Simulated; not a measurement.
# Ca3Mg2Sb2B5Os3, r2SCAN: a self-consistent calculation at fixed positions

Program: an electronic-structure code (development build), plane waves with its own PAW datasets. The cell is a stack of two films. It was generated, and needn't be a real material.

## Input

Lengths are in Å, energies in eV and positions fractional. Keys for the starting density, mixing and convergence are left out.

```yaml
crystal:
  lattice:
    - [4.347234, -0.008133, 0.086906]
    - [-2.182247, 4.598878, -0.10593]
    - [0.301011, -0.20394, 15.124217]
  atoms:
    - { symbol: Ca, position: [0.63354, 0.75391, 0.23425] }
    - { symbol: Mg, position: [0.998487, 0.432164, 0.062318] }
    - { symbol: Mg, position: [0.319331, 0.089222, 0.403711] }
    - { symbol: Sb, position: [0.951754, 0.407484, 0.348043] }
    - { symbol: Sb, position: [0.339132, 0.099087, 0.116838] }
    - { symbol: B, position: [0.090223, 0.402217, 0.938521] }
    - { symbol: B, position: [0.057183, 0.32331, 0.667409] }
    - { symbol: B, position: [0.358751, 0.370546, 0.759418] }
    - { symbol: B, position: [0.37541, 0.398216, 0.855589] }
    - { symbol: B, position: [0.731204, 0.824577, 0.578652] }
    - { symbol: Os, position: [0.946541, 0.173679, 0.530886] }
    - { symbol: Os, position: [0.589064, 0.440336, 0.616176] }
    - { symbol: Os, position: [0.800974, 0.375523, 0.805618] }
    - { symbol: Ca, position: [0.779307, 0.852193, 0.913843] }
    - { symbol: Ca, position: [0.287873, 0.886462, 0.691687] }
kpoints:
  mp_grid: { grid: [5, 4, 2], shift: [0.5, 0.5, 0.5] }
magnetization:
  spin_polarized: false
scf:
  occupations: { method: fermi_dirac }
  lower_state_search: "off"
hamiltonian:
  pseudopotentials: { kind: paw }
  xc: r2scan
basis:
  ecutwfc: 500
```

## Result

- Free energy: -57289.3481 eV per cell, -3819.2899 eV per atom (its zero depends on the PAW datasets)
- Energy extrapolated to zero smearing: -57289.2354 eV per cell
- Valence electrons: 143
- k-points at the start of the run: 20
- Spin: not polarised

Electrons near each atom are the smooth valence density's integral over a sphere (radii in Å: Ca 1.40, Mg 1.40, Sb 1.40, B 1.15, Os 1.40). The spheres may overlap, only waves up to 11 Å⁻¹ are summed, and the values aren't ionic charges.

| Atom | Electrons |
|---|---|
| Ca 1 | 8.37 |
| Mg 2 | 9.27 |
| Mg 3 | 8.96 |
| Sb 4 | 13.22 |
| Sb 5 | 13.20 |
| B 6 | 2.86 |
| B 7 | 2.89 |
| B 8 | 3.46 |
| B 9 | 3.55 |
| B 10 | 3.67 |
| Os 11 | 15.18 |
| Os 12 | 15.09 |
| Os 13 | 15.07 |
| Ca 14 | 8.50 |
| Ca 15 | 8.60 |

Long-wave Fourier components of the smooth valence density, as its integral over the cell times exp(-iG·r), in electrons:

| h k l | d, Å | Re | Im |
|---|---|---|---|
| 0 0 1 | 15.111 | -11.8 | 11.7 |
| 0 0 2 | 7.556 | -1.59 | -8.76 |
| 0 0 3 | 5.037 | 0.03 | -3.35 |
| 0 1 0 | 4.593 | -10.3 | -31.6 |
| 0 1 -1 | 4.428 | -4.58 | 21.9 |
| 0 1 1 | 4.362 | 1.38 | 0.29 |
| 0 1 -2 | 3.973 | 10.6 | -5.25 |
| 1 -1 0 | 3.932 | -7.70 | -6.65 |
| 1 0 0 | 3.923 | 9.48 | 10.1 |
| 0 1 2 | 3.879 | 10.1 | -16.3 |
| 1 -1 1 | 3.850 | 0.02 | 0.43 |
| 1 0 1 | 3.820 | -13.1 | -5.12 |
| 0 0 4 | 3.778 | -23.6 | -17.4 |
| 1 0 -1 | 3.775 | 10.9 | 1.53 |

This state isn't known to be the ground state.
